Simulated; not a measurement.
# Zn6P4, PBE: a self-consistent calculation at fixed positions

Program: an electronic-structure code (development build), plane waves with its own PAW datasets. The cell is strained, with displaced atoms. It was generated, and needn't be a real material.

## Input

Lengths are in Å, energies in eV and positions fractional. Keys for the starting density, mixing and convergence are left out.

```yaml
crystal:
  lattice:
    - [5.714194, -0.010088, -0.005773]
    - [-0.010088, 5.708345, 0.012655]
    - [-0.005773, 0.012655, 5.717711]
  atoms:
    - { symbol: Zn, position: [0.989774, 0.476385, 0.528461] }
    - { symbol: Zn, position: [0.993514, 0.482508, 0.030465] }
    - { symbol: Zn, position: [0.523576, 0.002798, 0.537999] }
    - { symbol: Zn, position: [0.991086, 0.023966, 0.510983] }
    - { symbol: Zn, position: [0.498265, 0.020286, 0.989157] }
    - { symbol: Zn, position: [0.493753, 0.516165, 0.999543] }
    - { symbol: P, position: [0.221286, 0.280396, 0.259288] }
    - { symbol: P, position: [0.217311, 0.752664, 0.736451] }
    - { symbol: P, position: [0.752315, 0.714443, 0.227005] }
    - { symbol: P, position: [0.722523, 0.233613, 0.779636] }
kpoints:
  mp_grid: { grid: [3, 3, 3], shift: [0.5, 0.0, 0.0] }
magnetization:
  spin_polarized: false
scf:
  occupations: { method: fermi_dirac }
  lower_state_search: "off"
hamiltonian:
  pseudopotentials: { kind: paw }
  xc: pbe
basis:
  ecutwfc: 420
```

## Result

- Free energy: -22935.7150 eV per cell, -2293.5715 eV per atom (its zero depends on the PAW datasets)
- Energy extrapolated to zero smearing: -22935.6970 eV per cell
- Valence electrons: 92
- k-points at the start of the run: 14
- Spin: not polarised

Electrons near each atom are the smooth valence density's integral over a sphere (radii in Å: Zn 1.40, P 1.39). The spheres may overlap, only waves up to 11 Å⁻¹ are summed, and the values aren't ionic charges.

| Atom | Electrons |
|---|---|
| Zn 1 | 11.41 |
| Zn 2 | 11.60 |
| Zn 3 | 11.34 |
| Zn 4 | 11.36 |
| Zn 5 | 11.39 |
| Zn 6 | 11.38 |
| P 7 | 4.72 |
| P 8 | 4.58 |
| P 9 | 4.64 |
| P 10 | 4.92 |

Long-wave Fourier components of the smooth valence density, as its integral over the cell times exp(-iG·r), in electrons:

| h k l | d, Å | Re | Im |
|---|---|---|---|
| 0 0 1 | 5.718 | 1.00 | 3.77 |
| 1 0 0 | 5.714 | 0.97 | 2.81 |
| 0 1 0 | 5.708 | -1.12 | -4.75 |
| 0 1 1 | 4.049 | -18.5 | 6.81 |
| 1 0 -1 | 4.046 | -19.2 | 1.71 |
| 1 -1 0 | 4.046 | -19.3 | 4.25 |
| 1 0 1 | 4.038 | -19.9 | -4.12 |
| 1 1 0 | 4.031 | -18.6 | -1.49 |
| 0 1 -1 | 4.031 | -18.9 | -3.75 |
| 1 -1 -1 | 3.310 | -0.70 | 7.21 |
| 1 1 1 | 3.297 | -2.10 | 7.00 |
| 1 -1 1 | 3.295 | 0.51 | -13.5 |
| 1 1 -1 | 3.292 | 1.44 | -6.10 |
| 0 0 2 | 2.859 | 40.7 | -9.70 |

This state isn't known to be the ground state.
